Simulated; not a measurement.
# Os2AlGd2, PBE: a self-consistent calculation at fixed positions

Program: an electronic-structure code (development build), plane waves with its own PAW datasets. The cell is a known structure type with other elements put in, then strained and with its atoms displaced. It was generated, and needn't be a real material.

## Input

Lengths are in Å, energies in eV and positions fractional. Keys for the starting density, mixing and convergence are left out.

```yaml
crystal:
  lattice:
    - [-2.14706, 2.881019, 4.467419]
    - [4.289812, 0.000753, -0.002556]
    - [2.148071, 2.877376, -4.464585]
  atoms:
    - { symbol: Os, position: [0.713916, 0.53615, 0.697062] }
    - { symbol: Os, position: [0.283513, 0.455384, 0.263203] }
    - { symbol: Al, position: [0.989092, 0.961422, 0.952555] }
    - { symbol: Gd, position: [0.338226, 0.807987, 0.694691] }
    - { symbol: Gd, position: [0.708077, 0.217391, 0.329606] }
kpoints:
  mp_grid: { grid: [4, 5, 4], shift: [0.0, 0.0, 0.5] }
magnetization:
  spin_polarized: false
scf:
  occupations: { method: fermi_dirac }
  lower_state_search: "off"
hamiltonian:
  pseudopotentials: { kind: paw }
  xc: pbe
basis:
  ecutwfc: 420
```

## Result

- Free energy: -41957.6757 eV per cell, -8391.5351 eV per atom (its zero depends on the PAW datasets)
- Energy extrapolated to zero smearing: -41956.8863 eV per cell
- Valence electrons: 71
- k-points at the start of the run: 40
- Spin: not polarised

Electrons near each atom are the smooth valence density's integral over a sphere (radii in Å: Os 1.40, Al 1.40, Gd 1.40). The spheres may overlap, only waves up to 11 Å⁻¹ are summed, and the values aren't ionic charges.

| Atom | Electrons |
|---|---|
| Os 1 | 14.97 |
| Os 2 | 14.81 |
| Al 3 | 2.30 |
| Gd 4 | 15.93 |
| Gd 5 | 15.96 |

Long-wave Fourier components of the smooth valence density, as its integral over the cell times exp(-iG·r), in electrons:

| h k l | d, Å | Re | Im |
|---|---|---|---|
| 1 0 0 | 4.842 | -15.1 | 1.73 |
| 0 0 1 | 4.837 | -15.3 | 0.73 |
| 1 0 -1 | 4.465 | 7.56 | -1.95 |
| 1 -1 -1 | 3.869 | -7.36 | 2.71 |
| 0 1 0 | 3.865 | -13.6 | -0.84 |
| 0 1 1 | 3.441 | -23.3 | 3.90 |
| 1 -1 0 | 3.440 | -12.9 | 1.19 |
| 1 0 1 | 2.879 | 4.48 | -6.41 |
| 2 -1 -1 | 2.727 | 18.8 | -2.66 |
| 1 -1 -2 | 2.726 | 10.1 | 0.96 |
| 1 1 0 | 2.725 | 14.2 | -3.20 |
| 0 1 -1 | 2.723 | 22.2 | -0.76 |
| 2 0 -1 | 2.645 | 14.0 | -3.39 |
| 1 0 -2 | 2.643 | 15.0 | 0.72 |

This state isn't known to be the ground state.
